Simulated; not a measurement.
# Co2Sb2S2, r2SCAN +U: a self-consistent calculation at fixed positions

Program: an electronic-structure code (development build), plane waves with its own PAW datasets. The cell is strained, with displaced atoms. It was generated, and needn't be a real material.

## Input

Lengths are in Å, energies in eV and positions fractional. Keys for the starting density, mixing and convergence are left out.

```yaml
crystal:
  lattice:
    - [4.99953, 0.078211, 0.016662]
    - [0.093924, 6.087958, 0.084841]
    - [0.012337, 0.052308, 3.537417]
  atoms:
    - { symbol: Co, position: [0.27882, 0.004712, 0.016297] }
    - { symbol: Co, position: [0.697973, 0.483009, 0.501574] }
    - { symbol: Sb, position: [0.0296, 0.400966, 0.971805] }
    - { symbol: Sb, position: [0.965135, 0.864196, 0.485035] }
    - { symbol: S, position: [0.466223, 0.648764, 0.019287] }
    - { symbol: S, position: [0.575585, 0.132245, 0.537566] }
kpoints:
  mp_grid: { grid: [4, 3, 5], shift: [0.5, 0.0, 0.5] }
magnetization:
  spin_polarized: true
scf:
  occupations: { method: fermi_dirac }
hamiltonian:
  pseudopotentials: { kind: paw }
  xc: r2scan
  hubbard: { projectors: atomic, sites: [{ species: Co, l: d, u_eff: 6.11 }] }
basis:
  ecutwfc: 500
```

## Result

- Free energy: -25069.0468 eV per cell, -4178.1745 eV per atom (its zero depends on the PAW datasets)
- Energy extrapolated to zero smearing: -25069.0255 eV per cell
- Valence electrons: 76
- k-points at the start of the run: 30
- Spin: collinear
- Total spin moment of the cell: about 3.4 μB

Electrons near each atom are the smooth valence density's integral over a sphere (radii in Å: Co 1.39, Sb 1.40, S 1.32). The spheres may overlap, only waves up to 11 Å⁻¹ are summed, and the values aren't ionic charges. The spin moments are the program's own, from other spheres that don't overlap.

| Atom | Electrons | Spin moment, μB |
|---|---|---|
| Co 1 | 16.72 | 1.88 |
| Co 2 | 17.01 | 1.78 |
| Sb 3 | 13.18 | -0.07 |
| Sb 4 | 13.18 | -0.07 |
| S 5 | 5.47 | 0.00 |
| S 6 | 5.49 | -0.01 |

Long-wave Fourier components of the smooth valence density, as the integral over the cell of the density times exp(-iG·r), in electrons:

| h k l | d, Å | Re | Im |
|---|---|---|---|
| 0 1 0 | 6.084 | -1.49 | 0.35 |
| 1 0 0 | 4.998 | 7.62 | 0.94 |
| 1 1 0 | 3.922 | 0.21 | -20.6 |
| 1 -1 0 | 3.804 | 0.26 | -24.0 |
| 0 0 1 | 3.536 | -0.10 | -0.07 |
| 0 1 1 | 3.096 | 11.2 | -9.49 |
| 0 2 0 | 3.042 | 25.6 | 14.0 |
| 0 1 -1 | 3.020 | 6.79 | -4.18 |
| 1 0 1 | 2.895 | 0.18 | -28.3 |
| 1 0 -1 | 2.878 | 2.71 | -29.5 |
| 1 1 1 | 2.657 | -16.6 | -15.9 |
| 1 2 0 | 2.635 | -6.34 | 16.7 |
| 1 -1 -1 | 2.607 | -11.0 | 14.5 |
| 1 1 -1 | 2.596 | -15.5 | -12.3 |

This state isn't known to be the ground state.
